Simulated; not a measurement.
# Ba4Sb4Zn2, r2SCAN with spin-orbit coupling: a self-consistent calculation at fixed positions

Program: an electronic-structure code (development build), plane waves with its own PAW datasets. The cell matches entry 4315626 of the Crystallography Open Database, at 1.035 times its volume per atom.

## Input

Lengths are in Å, energies in eV and positions fractional. Keys for the starting density, mixing and convergence are left out.

```yaml
crystal:
  lattice:
    - [0.0, 0.0, 7.040301]
    - [7.148338, -3.637595, 3.52015]
    - [7.148338, 3.637595, -3.52015]
  atoms:
    - { symbol: Ba, position: [0.29777, 0.06494, 0.66048] }
    - { symbol: Ba, position: [0.70223, 0.93506, 0.33952] }
    - { symbol: Ba, position: [0.20223, 0.66048, 0.06494] }
    - { symbol: Ba, position: [0.79777, 0.33952, 0.93506] }
    - { symbol: Sb, position: [0.29336, 0.81765, 0.40437] }
    - { symbol: Sb, position: [0.70664, 0.18235, 0.59563] }
    - { symbol: Sb, position: [0.20664, 0.40437, 0.81765] }
    - { symbol: Sb, position: [0.79336, 0.59563, 0.18235] }
    - { symbol: Zn, position: [0.25, 0.5, 0.5] }
    - { symbol: Zn, position: [0.75, 0.5, 0.5] }
kpoints:
  mp_grid: { grid: [4, 3, 3], shift: [0.0, 0.5, 0.5] }
magnetization:
  noncollinear: true
  spin_orbit: true
scf:
  occupations: { method: gaussian, width: 0.0288 }
hamiltonian:
  pseudopotentials: { kind: paw_fr }
  xc: r2scan
basis:
  ecutwfc: 500
```

## Result

- Free energy: -56415.1487 eV per cell, -5641.5149 eV per atom (its zero depends on the PAW datasets)
- Energy extrapolated to zero smearing: -56415.1487 eV per cell
- Valence electrons: 124
- k-points at the start of the run: 14
- Spin: spinor wavefunctions, with every site's spin moment under 0.01 μB

Electrons near each atom are the smooth valence density's integral over a sphere (radii in Å: Ba 1.40, Sb 1.40, Zn 1.40). The spheres may overlap, only waves up to 11 Å⁻¹ are summed, and the values aren't ionic charges.

| Atom | Electrons |
|---|---|
| Ba 1 | 7.33 |
| Ba 2 | 7.33 |
| Ba 3 | 7.33 |
| Ba 4 | 7.33 |
| Sb 5 | 13.18 |
| Sb 6 | 13.18 |
| Sb 7 | 13.18 |
| Sb 8 | 13.18 |
| Zn 9 | 11.16 |
| Zn 10 | 11.16 |

Long-wave Fourier components of the smooth valence density, as its integral over the cell times exp(-iG·r), in electrons:

| h k l | d, Å | Re | Im |
|---|---|---|---|
| 0 1 1 | 7.148 | 27.0 | 0.00 |
| 0 0 1 | 6.484 | -27.1 | 0.00 |
| 0 1 0 | 6.484 | -27.1 | 0.00 |
| 1 0 -2 | 4.130 | -22.4 | 0.00 |
| 1 1 1 | 4.130 | -22.4 | 0.00 |
| 1 2 0 | 4.130 | 22.4 | 0.00 |
| 1 -1 -1 | 4.130 | 22.4 | 0.00 |
| 0 1 2 | 3.986 | -18.2 | 0.00 |
| 0 2 1 | 3.986 | -18.2 | 0.00 |
| 0 1 -1 | 3.638 | -32.1 | 0.00 |
| 0 2 2 | 3.574 | -37.1 | 0.00 |
| 2 1 -1 | 3.520 | 39.9 | 0.00 |
| 0 0 2 | 3.242 | 13.7 | 0.00 |
| 0 2 0 | 3.242 | 13.7 | 0.00 |

This state isn't known to be the ground state.
